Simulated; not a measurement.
# FeO3Ba, a composed functional: a self-consistent calculation at fixed positions

Program: an electronic-structure code (development build), plane waves with its own PAW datasets. The cell is strained, with displaced atoms. It was generated, and needn't be a real material.

## Input

Lengths are in Å, energies in eV and positions fractional. Keys for the starting density, mixing and convergence are left out.

```yaml
crystal:
  lattice:
    - [4.075618, -0.002648, -0.002574]
    - [-0.002648, 4.077492, 0.002719]
    - [-0.002574, 0.002719, 4.07927]
  atoms:
    - { symbol: Fe, position: [0.531821, 0.473424, 0.457188], spin: 4.0 }
    - { symbol: O, position: [0.491857, 0.463049, 0.056959], spin: 0.0 }
    - { symbol: O, position: [0.979972, 0.516541, 0.471027], spin: 0.0 }
    - { symbol: O, position: [0.526734, 0.034323, 0.486568], spin: 0.0 }
    - { symbol: Ba, position: [0.038711, 0.985209, 0.974324], spin: 0.0 }
kpoints:
  mp_grid: { grid: [3, 3, 3], shift: [0, 0, 0] }
magnetization:
  spin_polarized: true
scf:
  occupations: { method: fermi_dirac }
hamiltonian:
  pseudopotentials: { kind: paw }
  xc:
    exchange: hjs_pbesol
    correlation: pbesol
    exx: { coeff: 0.294, omega: 0.297 }
basis:
  ecutwfc: 420
```

## Result

The hybrid ran on the mesh above. Its free energy and density were then corrected to a 5×5×5 mesh, by adding the change that a PBEsol run showed between the two meshes.

- Free energy: -12043.7126 eV per cell, -2408.7425 eV per atom (its zero depends on the PAW datasets)
- Valence electrons: 44
- k-points at the start of the run: 14
- Spin: collinear
- Total spin moment of the cell: about 3.8 μB

Electrons near each atom are the smooth valence density's integral over a sphere (radii in Å: Fe 1.40, O 0.95, Ba 1.40). The spheres may overlap, only waves up to 11 Å⁻¹ are summed, and the values aren't ionic charges. The spin moments are the program's own, from other spheres that don't overlap.

| Atom | Electrons | Spin moment, μB |
|---|---|---|
| Fe 1 | 16.84 | 3.11 |
| O 2 | 5.76 | 0.12 |
| O 3 | 5.65 | 0.03 |
| O 4 | 5.67 | 0.04 |
| Ba 5 | 7.37 | 0.01 |

Long-wave Fourier components of the smooth valence density, as the integral over the cell of the density times exp(-iG·r), in electrons:

| h k l | d, Å | Re | Im |
|---|---|---|---|
| 0 0 1 | 4.079 | -12.5 | -5.80 |
| 0 1 0 | 4.077 | -12.4 | -3.43 |
| 1 0 0 | 4.076 | -12.4 | 2.53 |
| 0 1 1 | 2.886 | 8.58 | 6.96 |
| 1 0 -1 | 2.885 | 8.43 | -8.84 |
| 1 -1 0 | 2.884 | 8.75 | -7.02 |
| 0 1 -1 | 2.882 | 10.3 | -3.73 |
| 1 0 1 | 2.881 | 9.96 | 0.14 |
| 1 1 0 | 2.881 | 9.68 | 1.96 |
| 1 -1 -1 | 2.357 | 4.99 | 5.55 |
| 1 1 1 | 2.353 | 3.44 | -2.88 |
| 1 -1 1 | 2.353 | 2.59 | 0.67 |
| 1 1 -1 | 2.353 | 2.60 | 2.25 |
| 0 0 2 | 2.040 | 16.4 | 4.19 |

This state isn't known to be the ground state. The atoms' spin moments are those before the correction to the finer mesh. A hybrid can settle in a wrong state on a partly filled d or f shell, so these values are doubtful.
